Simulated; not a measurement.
# SnCs2Cl6, a composed functional: a self-consistent calculation at fixed positions

Program: an electronic-structure code (development build), plane waves with its own PAW datasets. The cell matches entry 1010176 of the Crystallography Open Database, at 0.989 times its volume per atom.

## Input

Lengths are in Å, energies in eV and positions fractional. Keys for the starting density, mixing and convergence are left out.

```yaml
crystal:
  lattice:
    - [0.0, 5.154252, 5.154252]
    - [5.154252, 0.0, 5.154252]
    - [5.154252, 5.154252, 0.0]
  atoms:
    - { symbol: Sn, position: [0.0, 0.0, 0.0] }
    - { symbol: Cs, position: [0.25, 0.25, 0.25] }
    - { symbol: Cs, position: [0.75, 0.75, 0.75] }
    - { symbol: Cl, position: [0.765, 0.235, 0.235] }
    - { symbol: Cl, position: [0.235, 0.765, 0.235] }
    - { symbol: Cl, position: [0.235, 0.765, 0.765] }
    - { symbol: Cl, position: [0.765, 0.235, 0.765] }
    - { symbol: Cl, position: [0.235, 0.235, 0.765] }
    - { symbol: Cl, position: [0.765, 0.765, 0.235] }
kpoints:
  mp_grid: { grid: [2, 2, 2], shift: [0, 0, 0] }
magnetization:
  spin_polarized: false
scf:
  occupations: { method: fermi_dirac }
hamiltonian:
  pseudopotentials: { kind: paw }
  xc:
    exchange: pbe
    correlation: pbe
    exx: { coeff: 0.155, omega: 0.287 }
basis:
  ecutwfc: 420
```

## Result

The hybrid ran on the mesh above. Its free energy and density were then corrected to a 3×3×3 mesh, by adding the change that a PBE run showed between the two meshes.

- Free energy: -23867.5739 eV per cell, -2651.9527 eV per atom (its zero depends on the PAW datasets)
- Valence electrons: 74
- k-points at the start of the run: 3
- Spin: not polarised

Electrons near each atom are the smooth valence density's integral over a sphere (radii in Å: Sn 1.40, Cs 1.40, Cl 1.28). The spheres may overlap, only waves up to 11 Å⁻¹ are summed, and the values aren't ionic charges.

| Atom | Electrons |
|---|---|
| Sn 1 | 12.32 |
| Cs 2 | 6.69 |
| Cs 3 | 6.69 |
| Cl 4 | 6.25 |
| Cl 5 | 6.25 |
| Cl 6 | 6.25 |
| Cl 7 | 6.25 |
| Cl 8 | 6.25 |
| Cl 9 | 6.25 |

Long-wave Fourier components of the smooth valence density, as its integral over the cell times exp(-iG·r), in electrons:

| h k l | d, Å | Re | Im |
|---|---|---|---|
| 0 0 1 | 5.952 | 15.0 | 0.00 |
| 0 1 0 | 5.952 | 15.0 | 0.00 |
| 1 0 0 | 5.952 | 15.0 | 0.00 |
| 1 1 1 | 5.952 | 15.0 | 0.00 |
| 0 1 1 | 5.154 | 10.6 | 0.00 |
| 1 0 1 | 5.154 | 10.6 | 0.00 |
| 1 1 0 | 5.154 | 10.6 | 0.00 |
| 0 1 -1 | 3.645 | 8.93 | 0.00 |
| 1 0 -1 | 3.645 | 8.93 | 0.00 |
| 1 1 2 | 3.645 | 8.93 | 0.00 |
| 1 2 1 | 3.645 | 8.93 | 0.00 |
| 1 -1 0 | 3.645 | 8.93 | 0.00 |
| 2 1 1 | 3.645 | 8.93 | 0.00 |
| 0 1 2 | 3.108 | 7.55 | 0.00 |

This state isn't known to be the ground state.
